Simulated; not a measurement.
# C3S2H8, r2SCAN: a self-consistent calculation at fixed positions

Program: an electronic-structure code (development build), plane waves with its own PAW datasets. The system is an isolated atom, molecule or cluster in a periodic box.

## Input

Lengths are in Å, energies in eV and positions fractional. Keys for the starting density, mixing and convergence are left out.

```yaml
crystal:
  lattice:
    - [13.75375, 0.0, 0.0]
    - [0.0, 12.832729, 0.0]
    - [0.0, 0.0, 14.981573]
  atoms:
    - { symbol: C, position: [0.573104274, 0.501560399, 0.624018191] }
    - { symbol: S, position: [0.512310811, 0.386518794, 0.587293679] }
    - { symbol: S, position: [0.39152195, 0.474161665, 0.541909238] }
    - { symbol: C, position: [0.424648051, 0.460877016, 0.421057378] }
    - { symbol: C, position: [0.500038513, 0.545067206, 0.399249856] }
    - { symbol: H, position: [0.607235707, 0.551210048, 0.571851703] }
    - { symbol: H, position: [0.53288896, 0.554902674, 0.660082213] }
    - { symbol: H, position: [0.639364469, 0.485983911, 0.668920565] }
    - { symbol: H, position: [0.360635531, 0.478651347, 0.377144845] }
    - { symbol: H, position: [0.451991071, 0.390981876, 0.405870518] }
    - { symbol: H, position: [0.478638754, 0.613481206, 0.417917971] }
    - { symbol: H, position: [0.56986935, 0.520026099, 0.436953537] }
    - { symbol: H, position: [0.517079231, 0.541598469, 0.331079435] }
kpoints:
  mp_grid: { grid: [1, 1, 1], shift: [0.0, 0.0, 0.0] }
magnetization:
  spin_polarized: false
scf:
  occupations: { method: fixed }
  lower_state_search: "off"
hamiltonian:
  pseudopotentials: { kind: paw }
  xc: r2scan
basis:
  ecutwfc: 500
```

## Result

- Free energy: -2694.5848 eV per cell, -207.2758 eV per atom (its zero depends on the PAW datasets)
- Valence electrons: 32
- k-points at the start of the run: 1
- Spin: not polarised

Electrons near each atom are the smooth valence density's integral over a sphere (radii in Å: C 1.06, S 1.32, H 0.66). The spheres may overlap, only waves up to 11 Å⁻¹ are summed, and the values aren't ionic charges.

| Atom | Electrons |
|---|---|
| C 1 | 4.53 |
| S 2 | 5.57 |
| S 3 | 5.48 |
| C 4 | 4.54 |
| C 5 | 4.76 |
| H 6 | 0.86 |
| H 7 | 0.95 |
| H 8 | 0.81 |
| H 9 | 0.85 |
| H 10 | 1.01 |
| H 11 | 1.05 |
| H 12 | 0.81 |
| H 13 | 0.94 |

Long-wave Fourier components of the smooth valence density, as its integral over the cell times exp(-iG·r), in electrons:

| h k l | d, Å | Re | Im |
|---|---|---|---|
| 0 0 1 | 14.982 | -25.6 | 2.35 |
| 1 0 0 | 13.754 | -27.8 | -2.39 |
| 0 1 0 | 12.833 | -28.5 | -3.76 |
| 1 0 1 | 10.132 | 19.4 | 1.15 |
| 1 0 -1 | 10.132 | 25.0 | 4.53 |
| 0 1 1 | 9.746 | 24.9 | 1.57 |
| 0 1 -1 | 9.746 | 20.6 | 5.14 |
| 1 1 0 | 9.383 | 23.4 | 5.45 |
| 1 -1 0 | 9.383 | 25.8 | -1.04 |
| 1 1 1 | 7.952 | -18.0 | -4.12 |
| 1 1 -1 | 7.952 | -19.0 | -6.97 |
| 1 -1 1 | 7.952 | -15.9 | 1.17 |
| 1 -1 -1 | 7.952 | -25.4 | -0.67 |
| 0 0 2 | 7.491 | 10.9 | -2.79 |

This state isn't known to be the ground state.
